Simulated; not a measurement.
# Tb2N2, PBE +U: a self-consistent calculation at fixed positions

Program: an electronic-structure code (development build), plane waves with its own PAW datasets. The cell is a known structure type with other elements put in, at an estimated volume. It was generated, and needn't be a real material.

## Input

Lengths are in Å, energies in eV and positions fractional. Keys for the starting density, mixing and convergence are left out.

```yaml
crystal:
  lattice:
    - [4.95518145, 2.47759073, 2.47759073]
    - [2.47759073, 4.95518145, 2.47759073]
    - [2.47759073, 2.47759073, 4.95518145]
  atoms:
    - { symbol: Tb, position: [0.0, 0.0, 0.0], spin: 6.0 }
    - { symbol: Tb, position: [0.5, 0.5, 0.5], spin: 6.0 }
    - { symbol: "N", position: [0.25, 0.25, 0.25] }
    - { symbol: "N", position: [0.75, 0.75, 0.75] }
kpoints:
  mp_grid: { grid: [6, 6, 6], shift: [0.0, 0.0, 0.0] }
magnetization:
  spin_polarized: true
scf:
  occupations: { method: fermi_dirac }
hamiltonian:
  pseudopotentials: { kind: paw }
  xc: pbe
  hubbard:
    projectors: all-electron-ortho-atomic
    sites: [{ species: Tb, l: f, u_eff: 4.29 }]
basis:
  ecutwfc: 420
```

## Result

- Free energy: -20661.2475 eV per cell, -5165.3119 eV per atom (its zero depends on the PAW datasets)
- Energy extrapolated to zero smearing: -20661.2445 eV per cell
- Valence electrons: 48
- k-points at the start of the run: 32
- Spin: collinear
- Total spin moment of the cell: about 12.0 μB

Electrons near each atom are the smooth valence density's integral over a sphere (radii in Å: Tb 1.40, N 1.02). The spheres may overlap, only waves up to 11 Å⁻¹ are summed, and the values aren't ionic charges. The spin moments are the program's own, from other spheres that don't overlap.

| Atom | Electrons | Spin moment, μB |
|---|---|---|
| Tb 1 | 16.84 | 5.94 |
| Tb 2 | 16.84 | 5.94 |
| N 3 | 4.82 | -0.09 |
| N 4 | 4.82 | -0.09 |

Long-wave Fourier components of the smooth valence density, as its integral over the cell times exp(-iG·r), in electrons:

| h k l | d, Å | Re | Im |
|---|---|---|---|
| 2 2 2 | 2.861 | 15.5 | 0.00 |
| 0 1 1 | 2.861 | 15.5 | 0.00 |
| 1 0 1 | 2.861 | 15.5 | 0.00 |
| 1 1 0 | 2.861 | 15.5 | 0.00 |
| 1 1 2 | 2.478 | 25.3 | 0.00 |
| 2 1 1 | 2.478 | 25.3 | 0.00 |
| 1 2 1 | 2.478 | 25.3 | 0.00 |
| 2 3 3 | 1.752 | 15.4 | 0.00 |
| 3 2 3 | 1.752 | 15.4 | 0.00 |
| 3 3 2 | 1.752 | 15.4 | 0.00 |
| 0 1 -1 | 1.752 | 15.4 | 0.00 |
| 1 0 -1 | 1.752 | 15.4 | 0.00 |
| 1 -1 0 | 1.752 | 15.4 | 0.00 |
| 3 3 4 | 1.494 | 7.23 | 0.00 |

This state isn't known to be the ground state. An open f shell has many self-consistent states, and a run often ends in a higher one.
